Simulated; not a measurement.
# H4Cl4, a composed functional: a self-consistent calculation at fixed positions

Program: an electronic-structure code (development build), plane waves with its own PAW datasets. The cell is a crystal's, with a point defect. It was generated, and needn't be a real material.

## Input

Lengths are in Å, energies in eV and positions fractional. Keys for the starting density, mixing and convergence are left out.

```yaml
crystal:
  lattice:
    - [-2.691863, 2.6892, 5.382108]
    - [2.68686, -2.688876, 5.379444]
    - [2.689495, 2.689172, -0.00117]
  atoms:
    - { symbol: H, position: [0.965815, 0.997708, 0.056041] }
    - { symbol: H, position: [0.039754, 0.460119, 0.493272] }
    - { symbol: H, position: [0.460778, 0.01448, 0.469782] }
    - { symbol: Cl, position: [0.480185, 0.528357, 0.067491] }
    - { symbol: H, position: [0.243067, 0.182314, 0.959792] }
    - { symbol: Cl, position: [0.237199, 0.681593, 0.39987] }
    - { symbol: Cl, position: [0.780932, 0.258088, 0.484118] }
    - { symbol: Cl, position: [0.73896, 0.781687, 0.884661] }
kpoints:
  mp_grid: { grid: [2, 2, 3], shift: [0, 0, 0] }
magnetization:
  spin_polarized: false
scf:
  occupations: { method: fermi_dirac }
hamiltonian:
  pseudopotentials: { kind: paw }
  xc: { preset: r2scan0, exx: 0.236 }
basis:
  ecutwfc: 500
```

## Result

The hybrid ran on the mesh above. Its free energy and density were then corrected to a 3×3×5 mesh, by adding the change that an r2SCAN run showed between the two meshes.

- Free energy: -4385.7002 eV per cell, -548.2125 eV per atom (its zero depends on the PAW datasets)
- Valence electrons: 32
- k-points at the start of the run: 8
- Spin: not polarised

Electrons near each atom are the smooth valence density's integral over a sphere (radii in Å: H 0.66, Cl 1.28). The spheres may overlap, only waves up to 11 Å⁻¹ are summed, and the values aren't ionic charges.

| Atom | Electrons |
|---|---|
| H 1 | 0.29 |
| H 2 | 0.29 |
| H 3 | 0.32 |
| Cl 4 | 6.19 |
| H 5 | 0.41 |
| Cl 6 | 6.15 |
| Cl 7 | 6.03 |
| Cl 8 | 6.02 |

Long-wave Fourier components of the smooth valence density, as its integral over the cell times exp(-iG·r), in electrons:

| h k l | d, Å | Re | Im |
|---|---|---|---|
| 1 0 0 | 6.213 | -3.84 | 4.28 |
| 0 1 0 | 6.209 | -6.05 | 5.14 |
| 1 1 0 | 5.381 | 8.59 | 1.42 |
| 0 0 1 | 3.803 | -0.55 | -2.00 |
| 1 -1 0 | 3.803 | 0.18 | 4.67 |
| 2 1 0 | 3.245 | -0.12 | -2.76 |
| 1 0 -1 | 3.244 | 0.18 | 0.41 |
| 0 1 -1 | 3.244 | -0.18 | 1.36 |
| 1 2 0 | 3.244 | -9.10 | -3.75 |
| 1 0 1 | 3.243 | -8.42 | 2.40 |
| 0 1 1 | 3.243 | -1.17 | 6.97 |
| 2 0 0 | 3.107 | -6.44 | 1.56 |
| 1 1 -1 | 3.107 | -5.31 | 5.87 |
| 1 1 1 | 3.105 | -4.10 | -6.53 |

This state isn't known to be the ground state.
